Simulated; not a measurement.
# I4Tl2Ag2, PBE: a self-consistent calculation at fixed positions

Program: an electronic-structure code (development build), plane waves with its own PAW datasets. The cell is strained, with displaced atoms. It was generated, and needn't be a real material.

## Input

Lengths are in Å, energies in eV and positions fractional. Keys for the starting density, mixing and convergence are left out.

```yaml
crystal:
  lattice:
    - [-4.102155, 4.230824, 3.823202]
    - [4.06258, -4.159168, 3.702097]
    - [4.002692, 4.059705, -3.745185]
  atoms:
    - { symbol: I, position: [0.683158, 0.170224, 0.841899] }
    - { symbol: I, position: [0.187568, 0.315239, 0.499375] }
    - { symbol: I, position: [0.324109, 0.820749, 0.148833] }
    - { symbol: I, position: [0.824455, 0.697227, 0.508807] }
    - { symbol: Tl, position: [0.265269, 0.26512, 0.027666] }
    - { symbol: Tl, position: [0.731748, 0.736461, 0.990589] }
    - { symbol: Ag, position: [0.252633, 0.767448, 0.527834] }
    - { symbol: Ag, position: [0.732253, 0.234195, 0.492343] }
kpoints:
  mp_grid: { grid: [3, 4, 3], shift: [0.0, 0.5, 0.5] }
magnetization:
  spin_polarized: false
scf:
  occupations: { method: fermi_dirac, width: 0.0278 }
  lower_state_search: "off"
hamiltonian:
  pseudopotentials: { kind: paw }
  xc: pbe
basis:
  ecutwfc: 420
```

## Result

- Free energy: -68124.0775 eV per cell, -8515.5097 eV per atom (its zero depends on the PAW datasets)
- Energy extrapolated to zero smearing: -68124.0775 eV per cell
- Valence electrons: 132
- k-points at the start of the run: 18
- Spin: not polarised

Electrons near each atom are the smooth valence density's integral over a sphere (radii in Å: I 1.40, Tl 1.40, Ag 1.40). The spheres may overlap, only waves up to 11 Å⁻¹ are summed, and the values aren't ionic charges.

| Atom | Electrons |
|---|---|
| I 1 | 15.16 |
| I 2 | 15.10 |
| I 3 | 15.13 |
| I 4 | 15.11 |
| Tl 5 | 11.15 |
| Tl 6 | 11.15 |
| Ag 7 | 18.03 |
| Ag 8 | 18.04 |

Long-wave Fourier components of the smooth valence density, as its integral over the cell times exp(-iG·r), in electrons:

| h k l | d, Å | Re | Im |
|---|---|---|---|
| 1 -1 0 | 5.850 | -21.1 | 0.05 |
| 0 0 1 | 5.711 | -24.7 | 2.13 |
| 1 0 0 | 5.623 | -4.68 | -0.31 |
| 1 0 -1 | 5.529 | 1.73 | -0.76 |
| 0 1 -1 | 5.519 | -1.57 | -0.09 |
| 0 1 0 | 5.473 | 4.25 | 0.77 |
| 1 -1 1 | 4.144 | 15.9 | -0.35 |
| 1 -1 -1 | 4.032 | 15.5 | 5.28 |
| 1 1 -1 | 3.762 | 2.37 | -5.89 |
| 2 -1 0 | 3.365 | 28.6 | -1.39 |
| 2 -1 -1 | 3.314 | -29.6 | 1.79 |
| 1 -2 1 | 3.308 | 31.7 | -0.22 |
| 1 0 1 | 3.299 | -29.8 | 0.57 |
| 1 -2 0 | 3.269 | -35.4 | -0.21 |

This state isn't known to be the ground state.
